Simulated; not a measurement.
# Sb2Os2Tm, a composed functional: a self-consistent calculation at fixed positions

Program: an electronic-structure code (development build), plane waves with its own PAW datasets. The cell is a known structure type with other elements put in, at an estimated volume. It was generated, and needn't be a real material.

## Input

Lengths are in Å, energies in eV and positions fractional. Keys for the starting density, mixing and convergence are left out.

```yaml
crystal:
  lattice:
    - [0.0, 4.519416, 0.0]
    - [4.519416, 0.0, 0.0]
    - [2.259708, 2.259708, -5.361427]
  atoms:
    - { symbol: Sb, position: [0.375, 0.375, 0.25] }
    - { symbol: Sb, position: [0.625, 0.625, 0.75] }
    - { symbol: Os, position: [0.75, 0.25, 0.5] }
    - { symbol: Os, position: [0.25, 0.75, 0.5] }
    - { symbol: Tm, position: [0.0, 0.0, 0.0] }
kpoints:
  mp_grid: { grid: [3, 3, 2], shift: [0, 0, 0] }
magnetization:
  spin_polarized: false
scf:
  occupations: { method: fermi_dirac }
hamiltonian:
  pseudopotentials: { kind: paw }
  xc: { preset: r2scan0, exx: 0.149 }
basis:
  ecutwfc: 500
```

## Result

The hybrid ran on the mesh above. Its free energy and density were then corrected to a 4×4×4 mesh, by adding the change that an r2SCAN run showed between the two meshes.

- Free energy: -48706.8963 eV per cell, -9741.3793 eV per atom (its zero depends on the PAW datasets)
- Valence electrons: 85
- k-points at the start of the run: 8
- Spin: not polarised

Electrons near each atom are the smooth valence density's integral over a sphere (radii in Å: Sb 1.40, Os 1.40, Tm 1.40). The spheres may overlap, only waves up to 11 Å⁻¹ are summed, and the values aren't ionic charges.

| Atom | Electrons |
|---|---|
| Sb 1 | 13.44 |
| Sb 2 | 13.44 |
| Os 3 | 14.86 |
| Os 4 | 14.86 |
| Tm 5 | 20.67 |

Long-wave Fourier components of the smooth valence density, as its integral over the cell times exp(-iG·r), in electrons:

| h k l | d, Å | Re | Im |
|---|---|---|---|
| 0 0 1 | 5.361 | -6.89 | 0.00 |
| 0 1 0 | 4.165 | 2.70 | 0.00 |
| 0 1 1 | 4.165 | 2.71 | 0.00 |
| 1 0 0 | 4.165 | 2.70 | 0.00 |
| 1 0 1 | 4.165 | 2.71 | 0.00 |
| 1 1 1 | 3.196 | 15.4 | 0.00 |
| 1 -1 0 | 3.196 | 15.4 | 0.00 |
| 0 1 2 | 2.804 | 26.9 | 0.00 |
| 0 1 -1 | 2.804 | 26.9 | 0.00 |
| 1 0 2 | 2.804 | 26.9 | 0.00 |
| 1 0 -1 | 2.804 | 26.9 | 0.00 |
| 1 1 0 | 2.745 | 31.4 | 0.00 |
| 1 1 2 | 2.745 | 31.4 | 0.00 |
| 1 -1 1 | 2.745 | 31.4 | 0.00 |

This state isn't known to be the ground state.
